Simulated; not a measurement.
# GdBi2O4I, PBE: a self-consistent calculation at fixed positions

Program: an electronic-structure code (development build), plane waves with its own PAW datasets. The cell is strained, with displaced atoms. It was generated, and needn't be a real material.

## Input

Lengths are in Å, energies in eV and positions fractional. Keys for the starting density, mixing and convergence are left out.

```yaml
crystal:
  lattice:
    - [3.965787, -0.026085, -0.049741]
    - [-0.026085, 3.896738, -0.014272]
    - [-0.121359, -0.034822, 9.547821]
  atoms:
    - { symbol: Gd, position: [0.002055, 0.005726, 0.005252] }
    - { symbol: Bi, position: [0.510265, 0.49254, 0.733873] }
    - { symbol: Bi, position: [0.505439, 0.506288, 0.260253] }
    - { symbol: O, position: [0.522448, 0.008861, 0.857274] }
    - { symbol: O, position: [0.991475, 0.509441, 0.86528] }
    - { symbol: O, position: [0.517337, 0.991409, 0.1479] }
    - { symbol: O, position: [0.999988, 0.483718, 0.144439] }
    - { symbol: I, position: [0.998726, 0.990876, 0.498081] }
kpoints:
  mp_grid: { grid: [5, 5, 2], shift: [0.5, 0.0, 0.0] }
magnetization:
  spin_polarized: false
scf:
  occupations: { method: gaussian, width: 0.0143 }
  lower_state_search: "off"
hamiltonian:
  pseudopotentials: { kind: paw }
  xc: pbe
basis:
  ecutwfc: 420
```

## Result

- Free energy: -43904.7747 eV per cell, -5488.0968 eV per atom (its zero depends on the PAW datasets)
- Energy extrapolated to zero smearing: -43904.7737 eV per cell
- Valence electrons: 89
- k-points at the start of the run: 26
- Spin: not polarised

Electrons near each atom are the smooth valence density's integral over a sphere (radii in Å: Gd 1.40, Bi 1.40, O 0.95, I 1.40). The spheres may overlap, only waves up to 11 Å⁻¹ are summed, and the values aren't ionic charges.

| Atom | Electrons |
|---|---|
| Gd 1 | 15.91 |
| Bi 2 | 12.65 |
| Bi 3 | 12.73 |
| O 4 | 5.65 |
| O 5 | 5.64 |
| O 6 | 5.69 |
| O 7 | 5.68 |
| I 8 | 15.13 |

Long-wave Fourier components of the smooth valence density, as its integral over the cell times exp(-iG·r), in electrons:

| h k l | d, Å | Re | Im |
|---|---|---|---|
| 0 0 1 | 9.545 | 13.2 | -1.13 |
| 0 0 2 | 4.773 | 0.95 | -1.16 |
| 1 0 0 | 3.965 | 5.51 | 2.47 |
| 0 1 0 | 3.896 | 5.40 | -0.05 |
| 1 0 -1 | 3.695 | 3.01 | 1.20 |
| 1 0 1 | 3.629 | 1.83 | 0.03 |
| 0 1 -1 | 3.617 | 1.24 | -0.79 |
| 0 1 1 | 3.598 | 2.39 | -1.63 |
| 0 0 3 | 3.182 | -12.3 | -0.06 |
| 1 0 -2 | 3.088 | 38.0 | -1.29 |
| 0 1 -2 | 3.030 | 36.1 | 0.27 |
| 1 0 2 | 3.012 | 36.5 | -0.98 |
| 0 1 2 | 3.007 | 35.1 | 0.38 |
| 1 -1 0 | 2.798 | 16.7 | 0.03 |

A later search on this cell and these settings reached a state 1.5 meV per atom lower, so the state above isn't the ground state.
